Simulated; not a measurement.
# Li4Fe2Si2O8, BLYP: a self-consistent calculation at fixed positions

Program: an electronic-structure code (development build), plane waves with its own PAW datasets. The cell is a slab in vacuum. It was generated, and needn't be a real material.

## Input

Lengths are in Å, energies in eV and positions fractional. Keys for the starting density, mixing and convergence are left out.

```yaml
crystal:
  lattice:
    - [6.259181, 0.0, 0.0]
    - [-0.017508, -4.977795, 0.0]
    - [0.0, 0.0, 20.55403255]
  atoms:
    - { symbol: Li, position: [0.228153, 0.003844, 0.58455119] }
    - { symbol: Li, position: [0.254439, 0.503525, 0.41497891] }
    - { symbol: Li, position: [0.738795, 0.014699, 0.58645585] }
    - { symbol: Li, position: [0.744084, 0.507361, 0.41354415] }
    - { symbol: Fe, position: [0.493752, 0.008871, 0.45160417] }
    - { symbol: Fe, position: [0.98808, 0.497355, 0.54454521] }
    - { symbol: Si, position: [0.994954, 0.018331, 0.45559428] }
    - { symbol: Si, position: [0.486719, 0.515938, 0.54357629] }
    - { symbol: O, position: [0.217734, 0.892855, 0.41405874] }
    - { symbol: O, position: [0.266184, 0.40622, 0.58077911] }
    - { symbol: O, position: [0.772181, 0.89986, 0.41613471] }
    - { symbol: O, position: [0.709487, 0.414621, 0.58294716] }
    - { symbol: O, position: [0.997883, 0.941387, 0.53352418] }
    - { symbol: O, position: [0.498458, 0.423036, 0.46600592] }
    - { symbol: O, position: [0.48674, 0.856291, 0.5441227] }
    - { symbol: O, position: [0.995798, 0.345951, 0.45059869] }
kpoints:
  mp_grid: { grid: [3, 4, 1], shift: [0.5, 0.5, 0.0] }
magnetization:
  spin_polarized: false
scf:
  occupations: { method: gaussian, width: 0.0128 }
  lower_state_search: "off"
hamiltonian:
  pseudopotentials: { kind: paw }
  xc: blyp
efield:
  axis: 3
  dipole_correction: true
  amplitude: -0.169
basis:
  ecutwfc: 420
```

## Result

- Free energy: -15639.9675 eV per cell, -977.4980 eV per atom (its zero depends on the PAW datasets)
- Energy extrapolated to zero smearing: -15639.9650 eV per cell
- Valence electrons: 100
- k-points at the start of the run: 6
- Spin: not polarised

Electrons near each atom are the smooth valence density's integral over a sphere (radii in Å: Li 1.40, Fe 1.40, Si 1.40, O 0.95). The spheres may overlap, only waves up to 11 Å⁻¹ are summed, and the values aren't ionic charges.

| Atom | Electrons |
|---|---|
| Li 1 | 3.54 |
| Li 2 | 3.47 |
| Li 3 | 3.21 |
| Li 4 | 3.41 |
| Fe 5 | 15.71 |
| Fe 6 | 15.68 |
| Si 7 | 6.36 |
| Si 8 | 6.44 |
| O 9 | 5.73 |
| O 10 | 5.79 |
| O 11 | 5.75 |
| O 12 | 5.78 |
| O 13 | 5.82 |
| O 14 | 5.82 |
| O 15 | 5.79 |
| O 16 | 5.84 |

Long-wave Fourier components of the smooth valence density, as its integral over the cell times exp(-iG·r), in electrons:

| h k l | d, Å | Re | Im |
|---|---|---|---|
| 0 0 1 | 20.554 | -91.8 | -0.78 |
| 0 0 2 | 10.277 | 69.5 | 1.20 |
| 0 0 3 | 6.851 | -39.2 | -1.07 |
| 1 0 0 | 6.259 | -0.04 | -0.03 |
| 1 0 1 | 5.988 | -0.27 | 3.99 |
| 1 0 -1 | 5.988 | 0.28 | -3.92 |
| 1 0 2 | 5.346 | 0.53 | -8.11 |
| 1 0 -2 | 5.346 | -0.34 | 8.00 |
| 0 0 4 | 5.138 | 8.47 | 0.39 |
| 0 1 0 | 4.978 | -0.06 | -1.12 |
| 0 1 1 | 4.838 | 2.97 | -8.57 |
| 0 1 -1 | 4.838 | -2.69 | 10.9 |
| 1 0 3 | 4.621 | -0.68 | 12.3 |
| 1 0 -3 | 4.621 | 0.16 | -12.2 |

This state isn't known to be the ground state.
